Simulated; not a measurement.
# P2Cu3K3Na2MgC2O6, r2SCAN: a self-consistent calculation at fixed positions

Program: an electronic-structure code (development build), plane waves with its own PAW datasets. The cell is a stack of two films. It was generated, and needn't be a real material.

## Input

Lengths are in Å, energies in eV and positions fractional. Keys for the starting density, mixing and convergence are left out.

```yaml
crystal:
  lattice:
    - [5.265103, 0.002997, -0.04014]
    - [-2.629036, 6.250106, 0.170682]
    - [-0.073694, 0.235907, 9.795869]
  atoms:
    - { symbol: P, position: [0.257273, 0.375626, 0.067794] }
    - { symbol: P, position: [0.973278, 0.843327, 0.366352] }
    - { symbol: Cu, position: [0.317609, 0.024659, 0.509276] }
    - { symbol: Cu, position: [0.110827, 0.115197, 0.20953] }
    - { symbol: Cu, position: [0.847325, 0.03286, 0.500603] }
    - { symbol: K, position: [0.320705, 0.529312, 0.517018] }
    - { symbol: K, position: [0.765126, 0.391269, 0.271958] }
    - { symbol: K, position: [0.46974, 0.836779, 0.168933] }
    - { symbol: Na, position: [0.544931, 0.930343, 0.712741] }
    - { symbol: Na, position: [0.688426, 0.22351, 0.918507] }
    - { symbol: Mg, position: [0.802902, 0.476415, 0.655452] }
    - { symbol: C, position: [0.229212, 0.317422, 0.79125] }
    - { symbol: C, position: [0.983173, 0.831043, 0.850743] }
    - { symbol: O, position: [0.418125, 0.281049, 0.727683] }
    - { symbol: O, position: [0.333725, 0.385335, 0.883796] }
    - { symbol: O, position: [0.974235, 0.301337, 0.747774] }
    - { symbol: O, position: [0.808285, 0.864893, 0.914047] }
    - { symbol: O, position: [0.914406, 0.761175, 0.746798] }
    - { symbol: O, position: [0.22848, 0.829028, 0.879807] }
kpoints:
  mp_grid: { grid: [4, 3, 2], shift: [0.5, 0.0, 0.0] }
magnetization:
  spin_polarized: false
scf:
  occupations: { method: cold, width: 0.0466 }
  lower_state_search: "off"
hamiltonian:
  pseudopotentials: { kind: paw }
  xc: r2scan
basis:
  ecutwfc: 500
```

## Result

- Free energy: -34853.2011 eV per cell, -1834.3790 eV per atom (its zero depends on the PAW datasets)
- Energy extrapolated to zero smearing: -34853.2011 eV per cell
- Valence electrons: 166
- k-points at the start of the run: 12
- Spin: not polarised

Electrons near each atom are the smooth valence density's integral over a sphere (radii in Å: P 1.39, Cu 1.40, K 1.40, Na 1.40, Mg 1.40, C 1.06, O 0.95). The spheres may overlap, only waves up to 11 Å⁻¹ are summed, and the values aren't ionic charges.

| Atom | Electrons |
|---|---|
| P 1 | 4.85 |
| P 2 | 4.75 |
| Cu 3 | 18.45 |
| Cu 4 | 18.77 |
| Cu 5 | 18.56 |
| K 6 | 7.87 |
| K 7 | 7.89 |
| K 8 | 7.87 |
| Na 9 | 8.48 |
| Na 10 | 8.33 |
| Mg 11 | 9.31 |
| C 12 | 6.67 |
| C 13 | 6.84 |
| O 14 | 6.03 |
| O 15 | 6.40 |
| O 16 | 5.92 |
| O 17 | 6.07 |
| O 18 | 6.28 |
| O 19 | 5.92 |

Long-wave Fourier components of the smooth valence density, as its integral over the cell times exp(-iG·r), in electrons:

| h k l | d, Å | Re | Im |
|---|---|---|---|
| 0 0 1 | 9.787 | -20.4 | 18.8 |
| 0 1 0 | 6.246 | 38.5 | -20.0 |
| 0 1 1 | 5.384 | -23.0 | -10.6 |
| 0 1 -1 | 5.154 | -13.1 | 11.9 |
| 0 0 2 | 4.893 | -4.32 | -1.63 |
| 1 0 0 | 4.854 | 11.1 | -5.12 |
| 1 -1 0 | 4.848 | 13.1 | -2.06 |
| 1 -1 -1 | 4.402 | -3.00 | 15.0 |
| 1 0 1 | 4.357 | -12.7 | -11.1 |
| 1 0 -1 | 4.341 | 8.76 | 6.90 |
| 1 -1 1 | 4.289 | 7.97 | -9.42 |
| 0 1 2 | 3.945 | 14.0 | 6.23 |
| 0 1 -2 | 3.765 | 22.4 | 5.13 |
| 1 -1 -2 | 3.502 | -8.94 | 7.97 |

This state isn't known to be the ground state.
